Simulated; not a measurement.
# Hg4O3, a composed functional: a self-consistent calculation at fixed positions

Program: an electronic-structure code (development build), plane waves with its own PAW datasets. The cell is a crystal's, with a point defect. It was generated, and needn't be a real material.

## Input

Lengths are in Å, energies in eV and positions fractional. Keys for the starting density, mixing and convergence are left out.

```yaml
crystal:
  lattice:
    - [6.62007, -0.02023, -0.01266]
    - [-0.016889, 5.441877, -0.015084]
    - [-0.006742, -0.009623, 3.501822]
  atoms:
    - { symbol: Hg, position: [0.112576, 0.261994, 0.229451] }
    - { symbol: Hg, position: [0.387888, 0.750128, 0.745392] }
    - { symbol: Hg, position: [0.611674, 0.260243, 0.260766] }
    - { symbol: Hg, position: [0.88105, 0.735202, 0.747694] }
    - { symbol: O, position: [0.140729, 0.742539, 0.097182] }
    - { symbol: O, position: [0.853805, 0.252401, 0.891326] }
    - { symbol: O, position: [0.643716, 0.756157, 0.405819] }
kpoints:
  mp_grid: { grid: [3, 4, 5], shift: [0.5, 0.5, 0.5] }
magnetization:
  spin_polarized: false
scf:
  occupations: { method: fermi_dirac }
  lower_state_search: "off"
hamiltonian:
  pseudopotentials: { kind: paw }
  xc: { exchange: pbe, correlation: vwn5 }
basis:
  ecutwfc: 420
```

## Result

- Free energy: -57354.7444 eV per cell, -8193.5349 eV per atom (its zero depends on the PAW datasets)
- Energy extrapolated to zero smearing: -57354.7292 eV per cell
- Valence electrons: 98
- k-points at the start of the run: 30
- Spin: not polarised

Electrons near each atom are the smooth valence density's integral over a sphere (radii in Å: Hg 1.40, O 0.95). The spheres may overlap, only waves up to 11 Å⁻¹ are summed, and the values aren't ionic charges.

| Atom | Electrons |
|---|---|
| Hg 1 | 18.55 |
| Hg 2 | 18.65 |
| Hg 3 | 18.56 |
| Hg 4 | 18.71 |
| O 5 | 5.60 |
| O 6 | 5.61 |
| O 7 | 5.64 |

Long-wave Fourier components of the smooth valence density, as its integral over the cell times exp(-iG·r), in electrons:

| h k l | d, Å | Re | Im |
|---|---|---|---|
| 1 0 0 | 6.620 | 2.95 | 5.06 |
| 0 1 0 | 5.442 | -4.06 | 5.37 |
| 1 -1 0 | 4.216 | -5.01 | 2.88 |
| 1 1 0 | 4.191 | 2.01 | -4.01 |
| 0 0 1 | 3.502 | 3.93 | -2.45 |
| 2 0 0 | 3.310 | 4.24 | -4.55 |
| 1 0 -1 | 3.100 | 11.8 | -6.03 |
| 1 0 1 | 3.090 | 6.02 | -2.98 |
| 0 1 -1 | 2.952 | 40.8 | -5.27 |
| 0 1 1 | 2.937 | -41.5 | -4.14 |
| 2 -1 0 | 2.836 | 34.1 | 2.23 |
| 2 1 0 | 2.820 | -34.6 | -1.20 |
| 0 2 0 | 2.721 | -57.8 | 1.16 |
| 1 -1 1 | 2.696 | -7.59 | -3.01 |

This state isn't known to be the ground state.
